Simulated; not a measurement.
# Ba4Br7, PBE: a self-consistent calculation at fixed positions

Program: an electronic-structure code (development build), plane waves with its own PAW datasets. The cell is a crystal's, with a point defect. It was generated, and needn't be a real material.

## Input

Lengths are in Å, energies in eV and positions fractional. Keys for the starting density, mixing and convergence are left out.

```yaml
crystal:
  lattice:
    - [8.390295, 0.066705, 0.037505]
    - [0.039979, 4.829375, 0.037572]
    - [0.044986, 0.075195, 9.971209]
  atoms:
    - { symbol: Ba, position: [0.230638, 0.211164, 0.095763] }
    - { symbol: Ba, position: [0.261828, 0.719894, 0.634627] }
    - { symbol: Ba, position: [0.742027, 0.297626, 0.384799] }
    - { symbol: Ba, position: [0.7805, 0.785079, 0.881147] }
    - { symbol: Br, position: [0.147043, 0.24286, 0.426131] }
    - { symbol: Br, position: [0.402462, 0.795606, 0.937556] }
    - { symbol: Br, position: [0.642375, 0.235024, 0.061321] }
    - { symbol: Br, position: [0.836913, 0.799122, 0.557027] }
    - { symbol: Br, position: [0.045635, 0.259144, 0.83798] }
    - { symbol: Br, position: [0.530286, 0.249176, 0.674084] }
    - { symbol: Br, position: [0.973403, 0.728096, 0.16621] }
kpoints:
  mp_grid: { grid: [2, 4, 2], shift: [0.0, 0.0, 0.0] }
magnetization:
  spin_polarized: false
scf:
  occupations: { method: fermi_dirac }
  lower_state_search: "off"
hamiltonian:
  pseudopotentials: { kind: paw }
  xc: pbe
basis:
  ecutwfc: 420
```

## Result

- Free energy: -43302.5917 eV per cell, -3936.5992 eV per atom (its zero depends on the PAW datasets)
- Energy extrapolated to zero smearing: -43302.5335 eV per cell
- Valence electrons: 89
- k-points at the start of the run: 12
- Spin: not polarised

Electrons near each atom are the smooth valence density's integral over a sphere (radii in Å: Ba 1.40, Br 1.40). The spheres may overlap, only waves up to 11 Å⁻¹ are summed, and the values aren't ionic charges.

| Atom | Electrons |
|---|---|
| Ba 1 | 7.37 |
| Ba 2 | 7.32 |
| Ba 3 | 7.34 |
| Ba 4 | 7.35 |
| Br 5 | 6.10 |
| Br 6 | 6.17 |
| Br 7 | 6.14 |
| Br 8 | 6.15 |
| Br 9 | 6.14 |
| Br 10 | 6.10 |
| Br 11 | 6.11 |

Long-wave Fourier components of the smooth valence density, as its integral over the cell times exp(-iG·r), in electrons:

| h k l | d, Å | Re | Im |
|---|---|---|---|
| 0 0 1 | 9.970 | 5.08 | 6.80 |
| 1 0 0 | 8.389 | 5.53 | 2.02 |
| 1 0 1 | 6.447 | -1.17 | -7.67 |
| 1 0 -1 | 6.391 | -4.63 | 4.39 |
| 0 0 2 | 4.985 | 9.45 | -2.87 |
| 0 1 0 | 4.829 | 2.59 | -5.29 |
| 0 1 1 | 4.372 | -5.84 | 3.23 |
| 0 1 -1 | 4.320 | 13.0 | 0.28 |
| 1 0 2 | 4.302 | -11.4 | 5.24 |
| 1 0 -2 | 4.269 | 6.37 | -3.20 |
| 1 1 0 | 4.214 | -3.25 | 3.42 |
| 2 0 0 | 4.195 | -11.5 | -2.14 |
| 1 -1 0 | 4.156 | 1.57 | -3.63 |
| 1 1 1 | 3.907 | -6.53 | -2.48 |

This state isn't known to be the ground state.
